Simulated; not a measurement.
# As4H12, a composed functional: a self-consistent calculation at fixed positions

Program: an electronic-structure code (development build), plane waves with its own PAW datasets. The cell is strained, with displaced atoms. It was generated, and needn't be a real material.

## Input

Lengths are in Å, energies in eV and positions fractional. Keys for the starting density, mixing and convergence are left out.

```yaml
crystal:
  lattice:
    - [6.612373, -0.168695, 0.224916]
    - [-0.168695, 6.493089, 0.10495]
    - [0.224916, 0.10495, 6.409539]
  atoms:
    - { symbol: As, position: [0.24458, 0.247329, 0.255097] }
    - { symbol: As, position: [0.25283, 0.740254, 0.749956] }
    - { symbol: As, position: [0.758477, 0.749748, 0.238115] }
    - { symbol: As, position: [0.747404, 0.255503, 0.765126] }
    - { symbol: H, position: [0.191279, 0.505983, 0.002601] }
    - { symbol: H, position: [0.997114, 0.690606, 0.514613] }
    - { symbol: H, position: [0.810504, 0.509443, 0.993975] }
    - { symbol: H, position: [0.014563, 0.322347, 0.49943] }
    - { symbol: H, position: [0.993106, 0.187616, 0.491351] }
    - { symbol: H, position: [0.486641, 0.003877, 0.694538] }
    - { symbol: H, position: [0.995019, 0.810037, 0.498999] }
    - { symbol: H, position: [0.494819, 0.992494, 0.314386] }
    - { symbol: H, position: [0.314956, 0.495851, 0.003659] }
    - { symbol: H, position: [0.496385, 0.003504, 0.167812] }
    - { symbol: H, position: [0.677743, 0.511198, 0.993382] }
    - { symbol: H, position: [0.50242, 0.008532, 0.824255] }
kpoints:
  mp_grid: { grid: [3, 3, 3], shift: [0.0, 0.5, 0.5] }
magnetization:
  spin_polarized: false
scf:
  occupations: { method: fermi_dirac }
  lower_state_search: "off"
hamiltonian:
  pseudopotentials: { kind: paw }
  xc: { exchange: { rpbe: 0.62, pbe: 0.38 }, correlation: pbe }
basis:
  ecutwfc: 420
```

## Result

- Free energy: -19616.2292 eV per cell, -1226.0143 eV per atom (its zero depends on the PAW datasets)
- Energy extrapolated to zero smearing: -19616.0561 eV per cell
- Valence electrons: 72
- k-points at the start of the run: 14
- Spin: not polarised

Electrons near each atom are the smooth valence density's integral over a sphere (radii in Å: As 1.40, H 0.66). The spheres may overlap, only waves up to 11 Å⁻¹ are summed, and the values aren't ionic charges.

| Atom | Electrons |
|---|---|
| As 1 | 13.56 |
| As 2 | 13.54 |
| As 3 | 13.51 |
| As 4 | 13.57 |
| H 5 | 0.70 |
| H 6 | 0.75 |
| H 7 | 0.66 |
| H 8 | 0.66 |
| H 9 | 0.66 |
| H 10 | 0.69 |
| H 11 | 0.75 |
| H 12 | 0.62 |
| H 13 | 0.70 |
| H 14 | 0.62 |
| H 15 | 0.66 |
| H 16 | 0.69 |

Long-wave Fourier components of the smooth valence density, as its integral over the cell times exp(-iG·r), in electrons:

| h k l | d, Å | Re | Im |
|---|---|---|---|
| 1 0 0 | 6.593 | 0.63 | -0.14 |
| 0 1 0 | 6.484 | -1.13 | 0.10 |
| 0 0 1 | 6.395 | 2.04 | 0.08 |
| 1 0 1 | 4.761 | -3.31 | 1.02 |
| 1 -1 0 | 4.751 | -2.79 | -0.27 |
| 0 1 1 | 4.635 | -2.86 | -1.27 |
| 1 1 0 | 4.505 | -2.97 | 0.42 |
| 0 1 -1 | 4.475 | -2.62 | 1.57 |
| 1 0 -1 | 4.437 | -3.01 | 3.96 |
| 1 -1 1 | 3.860 | -1.12 | -45.8 |
| 1 1 1 | 3.815 | 0.18 | 45.4 |
| 1 -1 -1 | 3.769 | -0.16 | 45.1 |
| 1 1 -1 | 3.563 | 0.90 | -43.8 |
| 2 0 0 | 3.297 | -38.8 | 0.55 |

This state isn't known to be the ground state.
